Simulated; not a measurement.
# Zn10Ge6, PBE: a self-consistent calculation at fixed positions

Program: an electronic-structure code (development build), plane waves with its own PAW datasets. The cell is a known structure type with other elements put in, at an estimated volume. It was generated, and needn't be a real material.

## Input

Lengths are in Å, energies in eV and positions fractional. Keys for the starting density, mixing and convergence are left out.

```yaml
crystal:
  lattice:
    - [7.750314, 0.0, 0.0]
    - [-3.875157, 6.711969, 0.0]
    - [0.0, 0.0, 5.231936]
  atoms:
    - { symbol: Zn, position: [0.24, 0.0, 0.25] }
    - { symbol: Zn, position: [0.24, 0.24, 0.75] }
    - { symbol: Zn, position: [0.0, 0.24, 0.25] }
    - { symbol: Zn, position: [0.76, 0.0, 0.75] }
    - { symbol: Zn, position: [0.76, 0.76, 0.25] }
    - { symbol: Zn, position: [0.0, 0.76, 0.75] }
    - { symbol: Zn, position: [0.3333, 0.6667, 0.0] }
    - { symbol: Zn, position: [0.6666, 0.3333, 0.5] }
    - { symbol: Zn, position: [0.6667, 0.3333, 0.0] }
    - { symbol: Zn, position: [0.3334, 0.6667, 0.5] }
    - { symbol: Ge, position: [0.62, 0.0, 0.25] }
    - { symbol: Ge, position: [0.62, 0.62, 0.75] }
    - { symbol: Ge, position: [0.0, 0.62, 0.25] }
    - { symbol: Ge, position: [0.38, 0.0, 0.75] }
    - { symbol: Ge, position: [0.38, 0.38, 0.25] }
    - { symbol: Ge, position: [0.0, 0.38, 0.75] }
kpoints:
  mp_grid: { grid: [3, 3, 4], shift: [0.0, 0.0, 0.5] }
magnetization:
  spin_polarized: false
scf:
  occupations: { method: fermi_dirac }
  lower_state_search: "off"
hamiltonian:
  pseudopotentials: { kind: paw }
  xc: pbe
basis:
  ecutwfc: 420
```

## Result

- Free energy: -58956.5510 eV per cell, -3684.7844 eV per atom (its zero depends on the PAW datasets)
- Energy extrapolated to zero smearing: -58956.4720 eV per cell
- Valence electrons: 204
- k-points at the start of the run: 12
- Spin: not polarised

Electrons near each atom are the smooth valence density's integral over a sphere (radii in Å: Zn 1.40, Ge 1.40). The spheres may overlap, only waves up to 11 Å⁻¹ are summed, and the values aren't ionic charges.

| Atom | Electrons |
|---|---|
| Zn 1 | 11.17 |
| Zn 2 | 11.17 |
| Zn 3 | 11.17 |
| Zn 4 | 11.17 |
| Zn 5 | 11.17 |
| Zn 6 | 11.17 |
| Zn 7 | 11.26 |
| Zn 8 | 11.26 |
| Zn 9 | 11.26 |
| Zn 10 | 11.26 |
| Ge 11 | 12.91 |
| Ge 12 | 12.92 |
| Ge 13 | 12.92 |
| Ge 14 | 12.91 |
| Ge 15 | 12.92 |
| Ge 16 | 12.92 |

Long-wave Fourier components of the smooth valence density, as its integral over the cell times exp(-iG·r), in electrons:

| h k l | d, Å | Re | Im |
|---|---|---|---|
| 0 1 0 | 6.712 | -8.90 | 0.00 |
| 1 0 0 | 6.712 | -8.92 | 0.00 |
| 1 -1 0 | 6.712 | -8.92 | 0.00 |
| 1 1 0 | 3.875 | -9.01 | 0.00 |
| 1 -2 0 | 3.875 | -9.01 | 0.00 |
| 2 -1 0 | 3.875 | -9.01 | 0.00 |
| 0 2 0 | 3.356 | -12.4 | 0.00 |
| 2 0 0 | 3.356 | -12.4 | 0.00 |
| 2 -2 0 | 3.356 | -12.4 | 0.00 |
| 1 1 1 | 3.114 | 14.6 | 0.00 |
| 1 1 -1 | 3.114 | -14.6 | 0.00 |
| 1 -2 1 | 3.114 | 14.6 | 0.00 |
| 1 -2 -1 | 3.114 | -14.6 | 0.00 |
| 2 -1 1 | 3.114 | -14.6 | 0.00 |

This state isn't known to be the ground state.
